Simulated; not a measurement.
# K4P6, r2SCANh: a self-consistent calculation at fixed positions

Program: an electronic-structure code (development build), plane waves with its own PAW datasets. The cell is a known structure type with other elements put in, at an estimated volume. It was generated, and needn't be a real material.

## Input

Lengths are in Å, energies in eV and positions fractional. Keys for the starting density, mixing and convergence are left out.

```yaml
crystal:
  lattice:
    - [-4.734337, 0.0, 4.424477]
    - [4.734337, 0.0, 4.424477]
    - [0.0, 7.183759, 4.424477]
  atoms:
    - { symbol: K, position: [0.718, 0.282, 0.0] }
    - { symbol: K, position: [0.282, 0.718, 0.0] }
    - { symbol: K, position: [0.75, 0.25, 0.5] }
    - { symbol: K, position: [0.25, 0.75, 0.5] }
    - { symbol: P, position: [0.1333, 0.1333, 0.147] }
    - { symbol: P, position: [0.2803, 0.2803, 0.853] }
    - { symbol: P, position: [0.8667, 0.8667, 0.853] }
    - { symbol: P, position: [0.7197, 0.7197, 0.147] }
    - { symbol: P, position: [0.8519, 0.8519, 0.2962] }
    - { symbol: P, position: [0.1481, 0.1481, 0.7038] }
kpoints:
  mp_grid: { grid: [2, 2, 2], shift: [0, 0, 0] }
magnetization:
  spin_polarized: false
scf:
  occupations: { method: fermi_dirac, width: 0.0515 }
hamiltonian:
  pseudopotentials: { kind: paw }
  xc: r2scanh
basis:
  ecutwfc: 500
```

## Result

The hybrid ran on the mesh above. Its free energy and density were then corrected to a 3×3×3 mesh, by adding the change that an r2SCAN run showed between the two meshes.

- Free energy: -10729.6675 eV per cell, -1072.9667 eV per atom (its zero depends on the PAW datasets)
- Valence electrons: 66
- k-points at the start of the run: 5
- Spin: not polarised

Electrons near each atom are the smooth valence density's integral over a sphere (radii in Å: K 1.40, P 1.39). The spheres may overlap, only waves up to 11 Å⁻¹ are summed, and the values aren't ionic charges.

| Atom | Electrons |
|---|---|
| K 1 | 7.83 |
| K 2 | 7.83 |
| K 3 | 7.81 |
| K 4 | 7.81 |
| P 5 | 4.81 |
| P 6 | 4.81 |
| P 7 | 4.81 |
| P 8 | 4.81 |
| P 9 | 4.79 |
| P 10 | 4.79 |

Long-wave Fourier components of the smooth valence density, as its integral over the cell times exp(-iG·r), in electrons:

| h k l | d, Å | Re | Im |
|---|---|---|---|
| 0 0 1 | 7.184 | 7.84 | 0.00 |
| 1 0 0 | 5.896 | 5.44 | 0.00 |
| 1 0 1 | 5.896 | 5.44 | 0.00 |
| 0 1 0 | 5.896 | 5.44 | 0.00 |
| 0 1 1 | 5.896 | 5.44 | 0.00 |
| 1 -1 0 | 4.734 | -5.93 | 0.00 |
| 1 1 1 | 4.425 | -4.74 | 0.00 |
| 1 -1 1 | 3.953 | 5.90 | 0.00 |
| 1 -1 -1 | 3.953 | 5.90 | 0.00 |
| 0 1 2 | 3.848 | -7.01 | 0.00 |
| 0 1 -1 | 3.848 | -7.01 | 0.00 |
| 1 0 2 | 3.848 | -7.01 | 0.00 |
| 1 0 -1 | 3.848 | -7.01 | 0.00 |
| 1 1 0 | 3.767 | 16.6 | 0.00 |

This state isn't known to be the ground state.
